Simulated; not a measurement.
# Mn2F6Tl2, PBE +U: a self-consistent calculation at fixed positions

Program: an electronic-structure code (development build), plane waves with its own PAW datasets. The cell is a known structure type with other elements put in, at an estimated volume. It was generated, and needn't be a real material.

## Input

Lengths are in Å, energies in eV and positions fractional. Keys for the starting density, mixing and convergence are left out.

```yaml
crystal:
  lattice:
    - [4.35286099, 0.0, 0.0]
    - [0.0, 4.35286099, 0.0]
    - [0.0, 0.0, 8.70572197]
  atoms:
    - { symbol: Mn, position: [0.0, 0.0, 0.0], spin: 4.5 }
    - { symbol: Mn, position: [0.0, 0.0, 0.5], spin: -4.5 }
    - { symbol: F, position: [0.5, 0.0, 0.0] }
    - { symbol: F, position: [0.5, 0.0, 0.5] }
    - { symbol: F, position: [0.0, 0.5, 0.0] }
    - { symbol: F, position: [0.0, 0.5, 0.5] }
    - { symbol: F, position: [0.0, 0.0, 0.25] }
    - { symbol: F, position: [0.0, 0.0, 0.75] }
    - { symbol: Tl, position: [0.5, 0.5, 0.25] }
    - { symbol: Tl, position: [0.5, 0.5, 0.75] }
kpoints:
  mp_grid: { grid: [4, 4, 2], shift: [0.5, 0.5, 0.0] }
magnetization:
  spin_polarized: true
scf:
  occupations: { method: fermi_dirac, width: 0.0589 }
hamiltonian:
  pseudopotentials: { kind: paw }
  xc: pbe
  hubbard:
    sites: [{ species: Mn, l: d, u_eff: 2.82 }]
    projectors: all-electron-ortho-atomic
basis:
  ecutwfc: 420
```

## Result

- Free energy: -35540.1369 eV per cell, -3554.0137 eV per atom (its zero depends on the PAW datasets)
- Energy extrapolated to zero smearing: -35540.1369 eV per cell
- Valence electrons: 98
- k-points at the start of the run: 6
- Spin: collinear
- Total spin moment of the cell: about 0.0 μB

Electrons near each atom are the smooth valence density's integral over a sphere (radii in Å: Mn 1.40, F 0.96, Tl 1.40). The spheres may overlap, only waves up to 11 Å⁻¹ are summed, and the values aren't ionic charges. The spin moments are the program's own, from other spheres that don't overlap.

| Atom | Electrons | Spin moment, μB |
|---|---|---|
| Mn 1 | 13.90 | 4.29 |
| Mn 2 | 13.90 | -4.29 |
| F 3 | 6.68 | 0.05 |
| F 4 | 6.68 | -0.05 |
| F 5 | 6.68 | 0.05 |
| F 6 | 6.68 | -0.05 |
| F 7 | 6.69 | 0.00 |
| F 8 | 6.69 | 0.00 |
| Tl 9 | 11.09 | 0.00 |
| Tl 10 | 11.09 | 0.00 |

Long-wave Fourier components of the smooth valence density, as its integral over the cell times exp(-iG·r), in electrons:

| h k l | d, Å | Re | Im |
|---|---|---|---|
| 0 1 0 | 4.353 | 18.3 | 0.00 |
| 1 0 0 | 4.353 | 18.3 | 0.00 |
| 0 0 2 | 4.353 | 18.3 | 0.00 |
| 1 1 0 | 3.078 | 23.9 | 0.00 |
| 1 -1 0 | 3.078 | 23.9 | 0.00 |
| 0 1 2 | 3.078 | 23.9 | 0.00 |
| 0 1 -2 | 3.078 | 23.9 | 0.00 |
| 1 0 2 | 3.078 | 23.9 | 0.00 |
| 1 0 -2 | 3.078 | 23.9 | 0.00 |
| 1 1 2 | 2.513 | -22.3 | 0.00 |
| 1 1 -2 | 2.513 | -22.3 | 0.00 |
| 1 -1 2 | 2.513 | -22.3 | 0.00 |
| 1 -1 -2 | 2.513 | -22.3 | 0.00 |
| 0 2 0 | 2.176 | 51.7 | 0.00 |

This state isn't known to be the ground state.
